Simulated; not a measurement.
# NaOC2H6, r2SCAN: a self-consistent calculation at fixed positions

Program: an electronic-structure code (development build), plane waves with its own PAW datasets. The system is an isolated atom, molecule or cluster in a periodic box.

## Input

Lengths are in Å, energies in eV and positions fractional. Keys for the starting density, mixing and convergence are left out.

```yaml
crystal:
  lattice:
    - [14.075019, 0.0, 0.0]
    - [0.0, 14.075019, 0.0]
    - [0.0, 0.0, 14.075019]
  atoms:
    - { symbol: Na, position: [0.5, 0.5, 0.5] }
    - { symbol: O, position: [0.638574387, 0.5, 0.556928688] }
    - { symbol: C, position: [0.419500404, 0.63942939, 0.566141175] }
    - { symbol: H, position: [0.421570713, 0.635843511, 0.643472569] }
    - { symbol: H, position: [0.45556404, 0.703585061, 0.542042349] }
    - { symbol: H, position: [0.345908146, 0.640275201, 0.542042349] }
    - { symbol: C, position: [0.419500404, 0.36057061, 0.566141175] }
    - { symbol: H, position: [0.421570713, 0.364156489, 0.643472569] }
    - { symbol: H, position: [0.345908146, 0.359724799, 0.542042349] }
    - { symbol: H, position: [0.45556404, 0.296414939, 0.542042349] }
kpoints:
  mp_grid: { grid: [1, 1, 1], shift: [0.0, 0.0, 0.0] }
magnetization:
  spin_polarized: true
scf:
  occupations: { method: fermi_dirac }
hamiltonian:
  pseudopotentials: { kind: paw }
  xc: r2scan
basis:
  ecutwfc: 500
```

## Result

- Free energy: -2650.3734 eV per cell, -265.0373 eV per atom (its zero depends on the PAW datasets)
- Energy extrapolated to zero smearing: -2650.3585 eV per cell
- Valence electrons: 29
- k-points at the start of the run: 1
- Spin: collinear
- Total spin moment of the cell: about 3.0 μB

Electrons near each atom are the smooth valence density's integral over a sphere (radii in Å: Na 1.40, O 0.95, C 1.06, H 0.66). The spheres may overlap, only waves up to 11 Å⁻¹ are summed, and the values aren't ionic charges. The spin moments are the program's own, from other spheres that don't overlap.

| Atom | Electrons | Spin moment, μB |
|---|---|---|
| Na 1 | 8.41 | 0.01 |
| O 2 | 5.27 | 1.16 |
| C 3 | 4.24 | 0.15 |
| H 4 | 0.87 | 0.00 |
| H 5 | 0.87 | 0.00 |
| H 6 | 0.87 | 0.00 |
| C 7 | 4.24 | 0.15 |
| H 8 | 0.87 | 0.00 |
| H 9 | 0.87 | 0.00 |
| H 10 | 0.87 | 0.00 |

Long-wave Fourier components of the smooth valence density, as its integral over the cell times exp(-iG·r), in electrons:

| h k l | d, Å | Re | Im |
|---|---|---|---|
| 0 0 1 | 14.075 | -26.5 | 7.97 |
| 0 1 0 | 14.075 | -22.9 | 0.00 |
| 1 0 0 | 14.075 | -24.1 | -2.00 |
| 0 1 1 | 9.953 | 21.2 | -5.66 |
| 0 1 -1 | 9.953 | 21.2 | 5.66 |
| 1 0 1 | 9.953 | 23.1 | -4.69 |
| 1 0 -1 | 9.953 | 21.0 | 7.76 |
| 1 1 0 | 9.953 | 19.0 | -0.65 |
| 1 -1 0 | 9.953 | 19.0 | -0.65 |
| 1 1 1 | 8.126 | -17.6 | 5.08 |
| 1 1 -1 | 8.126 | -17.5 | -3.49 |
| 1 -1 1 | 8.126 | -17.6 | 5.08 |
| 1 -1 -1 | 8.126 | -17.5 | -3.49 |
| 0 0 2 | 7.037 | 20.3 | -13.0 |

This state isn't known to be the ground state.
